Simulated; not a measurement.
# La2Se2F2, PBEsol: a self-consistent calculation at fixed positions

Program: an electronic-structure code (development build), plane waves with its own PAW datasets. The cell is a known structure type with other elements put in, then strained and with its atoms displaced. It was generated, and needn't be a real material.

## Input

Lengths are in Å, energies in eV and positions fractional. Keys for the starting density, mixing and convergence are left out.

```yaml
crystal:
  lattice:
    - [4.255512, 0.049362, 0.030102]
    - [0.049362, 4.246647, -0.006414]
    - [0.052139, -0.01111, 7.389996]
  atoms:
    - { symbol: La, position: [0.298912, 0.243185, 0.242564] }
    - { symbol: La, position: [0.768311, 0.719741, 0.761423] }
    - { symbol: Se, position: [0.253614, 0.262359, 0.686863] }
    - { symbol: Se, position: [0.695038, 0.712146, 0.339699] }
    - { symbol: F, position: [0.771378, 0.225614, 0.999369] }
    - { symbol: F, position: [0.285802, 0.717555, 0.982541] }
kpoints:
  mp_grid: { grid: [4, 4, 3], shift: [0.0, 0.5, 0.0] }
magnetization:
  spin_polarized: false
scf:
  occupations: { method: methfessel_paxton, width: 0.2088 }
  lower_state_search: "off"
hamiltonian:
  pseudopotentials: { kind: paw }
  xc: pbesol
basis:
  ecutwfc: 420
```

## Result

- Free energy: -24783.0368 eV per cell, -4130.5061 eV per atom (its zero depends on the PAW datasets)
- Energy extrapolated to zero smearing: -24783.0368 eV per cell
- Valence electrons: 68
- k-points at the start of the run: 24
- Spin: not polarised

Electrons near each atom are the smooth valence density's integral over a sphere (radii in Å: La 1.40, Se 1.40, F 0.96). The spheres may overlap, only waves up to 11 Å⁻¹ are summed, and the values aren't ionic charges.

| Atom | Electrons |
|---|---|
| La 1 | 8.09 |
| La 2 | 8.09 |
| Se 3 | 15.11 |
| Se 4 | 15.16 |
| F 5 | 6.65 |
| F 6 | 6.65 |

Long-wave Fourier components of the smooth valence density, as the integral over the cell of the density times exp(-iG·r), in electrons:

| h k l | d, Å | Re | Im |
|---|---|---|---|
| 0 0 1 | 7.389 | 0.77 | 1.95 |
| 1 0 0 | 4.254 | -6.52 | -0.43 |
| 0 1 0 | 4.246 | -5.37 | -0.50 |
| 1 0 1 | 3.710 | 13.2 | 4.30 |
| 0 0 2 | 3.695 | -12.7 | 3.95 |
| 0 1 -1 | 3.687 | -8.71 | -1.80 |
| 0 1 1 | 3.676 | 11.9 | -1.38 |
| 1 0 -1 | 3.664 | -9.65 | -6.51 |
| 1 1 0 | 3.041 | -17.1 | -4.25 |
| 1 -1 0 | 2.971 | 18.8 | 3.10 |
| 1 1 1 | 2.820 | 14.2 | 0.95 |
| 1 0 2 | 2.809 | -14.1 | 0.01 |
| 1 1 -1 | 2.804 | 23.5 | 4.44 |
| 0 1 -2 | 2.792 | 20.3 | 4.78 |

This state isn't known to be the ground state.
